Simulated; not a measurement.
# RuIOH, r2SCAN: a self-consistent calculation at fixed positions

Program: an electronic-structure code (development build), plane waves with its own PAW datasets. The system is an isolated atom, molecule or cluster in a periodic box.

## Input

Lengths are in Å, energies in eV and positions fractional. Keys for the starting density, mixing and convergence are left out.

```yaml
crystal:
  lattice:
    - [9.39991, 0.0, 0.0]
    - [0.0, 9.964412, 0.0]
    - [0.0, 0.0, 11.629728]
  atoms:
    - { symbol: Ru, position: [0.431363905, 0.591970065, 0.456286418] }
    - { symbol: I, position: [0.568636095, 0.40692633, 0.348656646] }
    - { symbol: O, position: [0.497207534, 0.59307367, 0.623329509] }
    - { symbol: H, position: [0.552434832, 0.539442558, 0.651343354] }
kpoints:
  mp_grid: { grid: [1, 1, 1], shift: [0.0, 0.0, 0.0] }
magnetization:
  spin_polarized: false
scf:
  occupations: { method: fermi_dirac }
  lower_state_search: "off"
hamiltonian:
  pseudopotentials: { kind: paw }
  xc: r2scan
basis:
  ecutwfc: 500
```

## Result

- Free energy: -13996.7369 eV per cell, -3499.1842 eV per atom (its zero depends on the PAW datasets)
- Energy extrapolated to zero smearing: -13996.5742 eV per cell
- Valence electrons: 40
- k-points at the start of the run: 1
- Spin: not polarised

Electrons near each atom are the smooth valence density's integral over a sphere (radii in Å: Ru 1.40, I 1.40, O 0.95, H 0.66). The spheres may overlap, only waves up to 11 Å⁻¹ are summed, and the values aren't ionic charges.

| Atom | Electrons |
|---|---|
| Ru 1 | 14.71 |
| I 2 | 15.06 |
| O 3 | 5.91 |
| H 4 | 1.55 |

Long-wave Fourier components of the smooth valence density, as its integral over the cell times exp(-iG·r), in electrons:

| h k l | d, Å | Re | Im |
|---|---|---|---|
| 0 0 1 | 11.630 | -29.0 | -12.5 |
| 0 1 0 | 9.964 | -31.9 | 2.79 |
| 1 0 0 | 9.400 | -34.9 | 0.67 |
| 0 1 1 | 7.567 | 15.9 | 4.76 |
| 0 1 -1 | 7.567 | 30.5 | -14.8 |
| 1 0 1 | 7.311 | 28.9 | 12.1 |
| 1 0 -1 | 7.311 | 21.8 | -8.30 |
| 1 1 0 | 6.838 | 34.5 | -3.31 |
| 1 -1 0 | 6.838 | 21.3 | 2.36 |
| 1 1 1 | 5.894 | -21.4 | -8.43 |
| 1 1 -1 | 5.894 | -28.9 | 14.5 |
| 1 -1 1 | 5.894 | -24.7 | -10.6 |
| 1 -1 -1 | 5.894 | -6.12 | -1.73 |
| 0 0 2 | 5.815 | 6.83 | 14.4 |

This state isn't known to be the ground state.
